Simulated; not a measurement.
# URh3, a composed functional: a self-consistent calculation at fixed positions

Program: an electronic-structure code (development build), plane waves with its own PAW datasets. The cell matches entry 1539432 of the Crystallography Open Database, at 1.040 times its volume per atom.

## Input

Lengths are in Å, energies in eV and positions fractional. Keys for the starting density, mixing and convergence are left out.

```yaml
crystal:
  lattice:
    - [4.03269596, 0.0, 0.0]
    - [0.0, 4.03269596, 0.0]
    - [0.0, 0.0, 4.03269596]
  atoms:
    - { symbol: U, position: [0.0, 0.0, 0.0], spin: 2.0 }
    - { symbol: Rh, position: [0.0, 0.5, 0.5], spin: 1.0 }
    - { symbol: Rh, position: [0.5, 0.0, 0.5], spin: 1.0 }
    - { symbol: Rh, position: [0.5, 0.5, 0.0], spin: 1.0 }
kpoints:
  mp_grid: { grid: [5, 5, 5], shift: [0, 0, 0] }
magnetization:
  spin_polarized: true
scf:
  occupations: { method: fermi_dirac }
hamiltonian:
  pseudopotentials: { kind: paw }
  xc:
    exchange: pbe
    correlation: pbe
    exx: { coeff: 0.436, omega: 0.264 }
basis:
  ecutwfc: 420
```

## Result

- Free energy: -33312.5147 eV per cell, -8328.1287 eV per atom (its zero depends on the PAW datasets)
- Energy extrapolated to zero smearing: -33312.4999 eV per cell
- Valence electrons: 65
- k-points at the start of the run: 10
- Spin: collinear
- Total spin moment of the cell: about 0.1 μB

Electrons near each atom are the smooth valence density's integral over a sphere (radii in Å: U 1.40, Rh 1.40). The spheres may overlap, only waves up to 11 Å⁻¹ are summed, and the values aren't ionic charges. The spin moments are the program's own, from other spheres that don't overlap.

| Atom | Electrons | Spin moment, μB |
|---|---|---|
| U 1 | 10.88 | -1.53 |
| Rh 2 | 16.46 | 0.74 |
| Rh 3 | 16.46 | 0.74 |
| Rh 4 | 16.46 | 0.74 |

Long-wave Fourier components of the smooth valence density, as the integral over the cell of the density times exp(-iG·r), in electrons:

| h k l | d, Å | Re | Im |
|---|---|---|---|
| 0 0 1 | 4.033 | -5.15 | 0.00 |
| 0 1 0 | 4.033 | -5.15 | 0.00 |
| 1 0 0 | 4.033 | -5.15 | 0.00 |
| 0 1 1 | 2.852 | -5.48 | 0.00 |
| 0 1 -1 | 2.852 | -5.48 | 0.00 |
| 1 0 1 | 2.852 | -5.48 | 0.00 |
| 1 0 -1 | 2.852 | -5.48 | 0.00 |
| 1 1 0 | 2.852 | -5.48 | 0.00 |
| 1 -1 0 | 2.852 | -5.48 | 0.00 |
| 1 1 1 | 2.328 | 27.7 | 0.00 |
| 1 1 -1 | 2.328 | 27.6 | 0.00 |
| 1 -1 1 | 2.328 | 27.6 | 0.00 |
| 1 -1 -1 | 2.328 | 27.6 | 0.00 |
| 0 0 2 | 2.016 | 22.1 | 0.00 |

This state isn't known to be the ground state. An open f shell has many self-consistent states, and a run often ends in a higher one.
